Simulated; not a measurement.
# Pr2O4, r2SCAN: a self-consistent calculation at fixed positions

Program: an electronic-structure code (development build), plane waves with its own PAW datasets. The cell is a known structure type with other elements put in, at an estimated volume. It was generated, and needn't be a real material.

## Input

Lengths are in Å, energies in eV and positions fractional. Keys for the starting density, mixing and convergence are left out.

```yaml
crystal:
  lattice:
    - [2.66345857, 2.66345857, 0.0]
    - [-2.66345857, 2.66345857, 0.0]
    - [0.0, 0.0, 5.32691713]
  atoms:
    - { symbol: Pr, position: [0.0, 0.0, 0.0], spin: 1.0 }
    - { symbol: Pr, position: [0.5, 0.5, 0.5], spin: 1.0 }
    - { symbol: O, position: [0.5, 0.0, 0.25] }
    - { symbol: O, position: [0.0, 0.5, 0.75] }
    - { symbol: O, position: [0.5, 0.0, 0.75] }
    - { symbol: O, position: [0.0, 0.5, 0.25] }
kpoints:
  mp_grid: { grid: [5, 5, 4], shift: [0.5, 0.5, 0.5] }
magnetization:
  spin_polarized: true
scf:
  occupations: { method: fermi_dirac, width: 0.0273 }
hamiltonian:
  pseudopotentials: { kind: paw }
  xc: r2scan
basis:
  ecutwfc: 500
```

## Result

- Free energy: -16181.5089 eV per cell, -2696.9182 eV per atom (its zero depends on the PAW datasets)
- Energy extrapolated to zero smearing: -16181.5089 eV per cell
- Valence electrons: 50
- k-points at the start of the run: 50 (the crystal's symmetry wasn't imposed)
- Spin: collinear
- Total spin moment of the cell: about 2.0 μB

Electrons near each atom are the smooth valence density's integral over a sphere (radii in Å: Pr 1.40, O 0.95). The spheres may overlap, only waves up to 11 Å⁻¹ are summed, and the values aren't ionic charges. The spin moments are the program's own, from other spheres that don't overlap.

| Atom | Electrons | Spin moment, μB |
|---|---|---|
| Pr 1 | 10.59 | 1.14 |
| Pr 2 | 10.59 | 1.14 |
| O 3 | 5.75 | -0.11 |
| O 4 | 5.75 | -0.11 |
| O 5 | 5.75 | -0.11 |
| O 6 | 5.75 | -0.11 |

Long-wave Fourier components of the smooth valence density, as its integral over the cell times exp(-iG·r), in electrons:

| h k l | d, Å | Re | Im |
|---|---|---|---|
| 0 1 1 | 3.075 | 11.5 | 0.00 |
| 0 1 -1 | 3.075 | 11.5 | 0.00 |
| 1 0 1 | 3.075 | 11.5 | 0.00 |
| 1 0 -1 | 3.075 | 11.5 | 0.00 |
| 1 1 0 | 2.663 | -7.61 | 0.00 |
| 1 -1 0 | 2.663 | -7.59 | 0.00 |
| 0 0 2 | 2.663 | -7.59 | 0.00 |
| 0 2 0 | 1.883 | 14.9 | 0.00 |
| 2 0 0 | 1.883 | 14.9 | 0.00 |
| 1 1 2 | 1.883 | 14.9 | 0.00 |
| 1 1 -2 | 1.883 | 14.9 | 0.00 |
| 1 -1 2 | 1.883 | 14.9 | 0.00 |
| 1 -1 -2 | 1.883 | 14.9 | 0.00 |
| 1 2 1 | 1.606 | 1.57 | 0.00 |

This state isn't known to be the ground state. An open f shell has many self-consistent states, and a run often ends in a higher one.
